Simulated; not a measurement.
# Ti2Cl6Rb2, r2SCAN +U: a self-consistent calculation at fixed positions

Program: an electronic-structure code (development build), plane waves with its own PAW datasets. The cell is a known structure type with other elements put in, at an estimated volume. It was generated, and needn't be a real material.

## Input

Lengths are in Å, energies in eV and positions fractional. Keys for the starting density, mixing and convergence are left out.

```yaml
crystal:
  lattice:
    - [5.31999479, 0.0, 0.0]
    - [0.0, 5.31999479, 0.0]
    - [0.0, 0.0, 10.63998958]
  symmetry: { detect: false, time_reversal: true }
  atoms:
    - { symbol: Ti, position: [0.0, 0.0, 0.0], spin: 2.0 }
    - { symbol: Ti, position: [0.0, 0.0, 0.5], spin: -2.0 }
    - { symbol: Cl, position: [0.5, 0.0, 0.0] }
    - { symbol: Cl, position: [0.5, 0.0, 0.5] }
    - { symbol: Cl, position: [0.0, 0.5, 0.0] }
    - { symbol: Cl, position: [0.0, 0.5, 0.5] }
    - { symbol: Cl, position: [0.0, 0.0, 0.25] }
    - { symbol: Cl, position: [0.0, 0.0, 0.75] }
    - { symbol: Rb, position: [0.5, 0.5, 0.25] }
    - { symbol: Rb, position: [0.5, 0.5, 0.75] }
kpoints:
  mp_grid: { grid: [4, 4, 2], shift: [0.0, 0.0, 0.0] }
magnetization:
  spin_polarized: true
scf:
  occupations: { method: fermi_dirac, width: 0.0411 }
hamiltonian:
  pseudopotentials: { kind: paw }
  xc: r2scan
  hubbard:
    projectors: all-electron-ortho-atomic
    sites: [{ species: Ti, l: d, u_eff: 2.25 }]
basis:
  ecutwfc: 500
```

## Result

- Free energy: -18083.9460 eV per cell, -1808.3946 eV per atom (its zero depends on the PAW datasets)
- Energy extrapolated to zero smearing: -18083.9460 eV per cell
- Valence electrons: 84
- k-points at the start of the run: 20
- Spin: collinear
- Total spin moment of the cell: about 0.0 μB

Electrons near each atom are the smooth valence density's integral over a sphere (radii in Å: Ti 1.40, Cl 1.28, Rb 1.40). The spheres may overlap, only waves up to 11 Å⁻¹ are summed, and the values aren't ionic charges. The spin moments are the program's own, from other spheres that don't overlap.

| Atom | Electrons | Spin moment, μB |
|---|---|---|
| Ti 1 | 10.47 | 1.66 |
| Ti 2 | 10.47 | -1.66 |
| Cl 3 | 6.25 | 0.00 |
| Cl 4 | 6.25 | 0.00 |
| Cl 5 | 6.25 | 0.00 |
| Cl 6 | 6.25 | 0.00 |
| Cl 7 | 6.25 | 0.00 |
| Cl 8 | 6.25 | 0.00 |
| Rb 9 | 7.42 | 0.00 |
| Rb 10 | 7.42 | 0.00 |

Long-wave Fourier components of the smooth valence density, as the integral over the cell of the density times exp(-iG·r), in electrons:

| h k l | d, Å | Re | Im |
|---|---|---|---|
| 0 0 2 | 5.320 | 17.6 | 0.00 |
| 0 1 0 | 5.320 | 17.6 | 0.00 |
| 1 0 0 | 5.320 | 17.6 | 0.00 |
| 0 1 1 | 4.758 | -0.03 | 0.00 |
| 0 1 -1 | 4.758 | 0.03 | 0.00 |
| 0 1 2 | 3.762 | 18.1 | 0.00 |
| 0 1 -2 | 3.762 | 18.1 | 0.00 |
| 1 0 2 | 3.762 | 18.0 | 0.00 |
| 1 0 -2 | 3.762 | 18.1 | 0.00 |
| 1 1 0 | 3.762 | 18.0 | 0.00 |
| 1 -1 0 | 3.762 | 18.0 | 0.00 |
| 1 1 1 | 3.547 | 0.04 | 0.00 |
| 1 1 -1 | 3.547 | 0.06 | 0.00 |
| 1 -1 1 | 3.547 | -0.04 | 0.00 |

This state isn't known to be the ground state.
